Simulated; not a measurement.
# Si12O2, PBE: a self-consistent calculation at fixed positions

Program: an electronic-structure code (development build), plane waves with its own PAW datasets. The cell is a known structure type with other elements put in, at an estimated volume. It was generated, and needn't be a real material.

## Input

Lengths are in Å, energies in eV and positions fractional. Keys for the starting density, mixing and convergence are left out.

```yaml
crystal:
  lattice:
    - [3.461952, 1.998759, 5.295782]
    - [-3.461952, 1.998759, 5.295782]
    - [0.0, -3.997517, 5.295782]
  atoms:
    - { symbol: Si, position: [0.0, 0.337, 0.0] }
    - { symbol: Si, position: [0.0, 0.0, 0.337] }
    - { symbol: Si, position: [0.337, 0.0, 0.0] }
    - { symbol: Si, position: [0.0, 0.663, 0.0] }
    - { symbol: Si, position: [0.663, 0.0, 0.0] }
    - { symbol: Si, position: [0.0, 0.0, 0.663] }
    - { symbol: O, position: [0.625, 0.625, 0.625] }
    - { symbol: O, position: [0.375, 0.375, 0.375] }
    - { symbol: Si, position: [0.79, 0.334, 0.79] }
    - { symbol: Si, position: [0.79, 0.79, 0.334] }
    - { symbol: Si, position: [0.334, 0.79, 0.79] }
    - { symbol: Si, position: [0.21, 0.666, 0.21] }
    - { symbol: Si, position: [0.666, 0.21, 0.21] }
    - { symbol: Si, position: [0.21, 0.21, 0.666] }
kpoints:
  mp_grid: { grid: [3, 3, 3], shift: [0.5, 0.5, 0.5] }
magnetization:
  spin_polarized: false
scf:
  occupations: { method: fermi_dirac, width: 0.0112 }
  lower_state_search: "off"
hamiltonian:
  pseudopotentials: { kind: paw }
  xc: pbe
basis:
  ecutwfc: 420
```

## Result

- Free energy: -8752.9604 eV per cell, -625.2115 eV per atom (its zero depends on the PAW datasets)
- Energy extrapolated to zero smearing: -8752.9571 eV per cell
- Valence electrons: 60
- k-points at the start of the run: 6
- Spin: not polarised

Electrons near each atom are the smooth valence density's integral over a sphere (radii in Å: Si 1.40, O 0.95). The spheres may overlap, only waves up to 11 Å⁻¹ are summed, and the values aren't ionic charges.

| Atom | Electrons |
|---|---|
| Si 1 | 4.08 |
| Si 2 | 4.08 |
| Si 3 | 4.08 |
| Si 4 | 4.08 |
| Si 5 | 4.08 |
| Si 6 | 4.08 |
| O 7 | 5.81 |
| O 8 | 5.81 |
| Si 9 | 4.16 |
| Si 10 | 4.16 |
| Si 11 | 4.16 |
| Si 12 | 4.16 |
| Si 13 | 4.16 |
| Si 14 | 4.16 |

Long-wave Fourier components of the smooth valence density, as its integral over the cell times exp(-iG·r), in electrons:

| h k l | d, Å | Re | Im |
|---|---|---|---|
| 0 0 1 | 5.610 | 0.65 | 0.00 |
| 0 1 0 | 5.610 | 0.65 | 0.00 |
| 1 0 0 | 5.610 | 0.65 | 0.00 |
| 1 1 1 | 5.296 | 12.8 | 0.00 |
| 1 1 0 | 4.786 | 2.54 | 0.00 |
| 0 1 1 | 4.786 | 2.54 | 0.00 |
| 1 0 1 | 4.786 | 2.54 | 0.00 |
| 1 -1 0 | 3.462 | 6.45 | 0.00 |
| 0 1 -1 | 3.462 | 6.45 | 0.00 |
| 1 0 -1 | 3.462 | 6.45 | 0.00 |
| 1 1 2 | 3.311 | -14.6 | 0.00 |
| 1 2 1 | 3.311 | -14.6 | 0.00 |
| 2 1 1 | 3.311 | -14.6 | 0.00 |
| 1 1 -1 | 2.946 | -11.4 | 0.00 |

This state isn't known to be the ground state.
